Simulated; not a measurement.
# LaTe, a composed functional: a self-consistent calculation at fixed positions

Program: an electronic-structure code (development build), plane waves with its own PAW datasets. The cell is a crystal's, with a point defect. It was generated, and needn't be a real material.

## Input

Lengths are in Å, energies in eV and positions fractional. Keys for the starting density, mixing and convergence are left out.

```yaml
crystal:
  lattice:
    - [3.752647, 0.055793, 0.036336]
    - [-1.828005, 3.418934, -0.037582]
    - [0.11719, -0.072303, 11.954534]
  atoms:
    - { symbol: La, position: [0.385019, 0.681212, 0.241339] }
    - { symbol: Te, position: [0.64914, 0.282726, 0.761259] }
kpoints:
  mp_grid: { grid: [5, 5, 2], shift: [0.0, 0.5, 0.0] }
magnetization:
  spin_polarized: false
scf:
  occupations: { method: cold, width: 0.0238 }
  lower_state_search: "off"
hamiltonian:
  pseudopotentials: { kind: paw }
  xc: { exchange: r2scan, correlation: pbesol }
basis:
  ecutwfc: 500
```

## Result

- Free energy: -13276.4253 eV per cell, -6638.2126 eV per atom (its zero depends on the PAW datasets)
- Energy extrapolated to zero smearing: -13276.4254 eV per cell
- Valence electrons: 27
- k-points at the start of the run: 26
- Spin: not polarised

Electrons near each atom are the smooth valence density's integral over a sphere (radii in Å: La 1.40, Te 1.40). The spheres may overlap, only waves up to 11 Å⁻¹ are summed, and the values aren't ionic charges.

| Atom | Electrons |
|---|---|
| La 1 | 8.16 |
| Te 2 | 13.78 |

Long-wave Fourier components of the smooth valence density, as its integral over the cell times exp(-iG·r), in electrons:

| h k l | d, Å | Re | Im |
|---|---|---|---|
| 0 0 1 | 11.952 | 1.64 | 5.34 |
| 0 0 2 | 5.976 | -21.7 | 1.04 |
| 0 0 3 | 3.984 | -3.35 | -4.68 |
| 0 1 0 | 3.446 | -4.13 | -5.99 |
| 1 0 0 | 3.336 | -9.32 | 5.36 |
| 0 1 -1 | 3.321 | -14.3 | -0.30 |
| 0 1 1 | 3.300 | 13.7 | -0.66 |
| 1 -1 0 | 3.255 | -7.93 | -3.46 |
| 1 0 1 | 3.223 | -11.3 | -2.31 |
| 1 0 -1 | 3.203 | 10.1 | 3.11 |
| 1 -1 1 | 3.159 | 10.6 | -5.67 |
| 1 -1 -1 | 3.123 | -11.6 | 5.02 |
| 0 1 -2 | 3.001 | 1.85 | 5.55 |
| 0 0 4 | 2.988 | 12.8 | -1.58 |

This state isn't known to be the ground state.
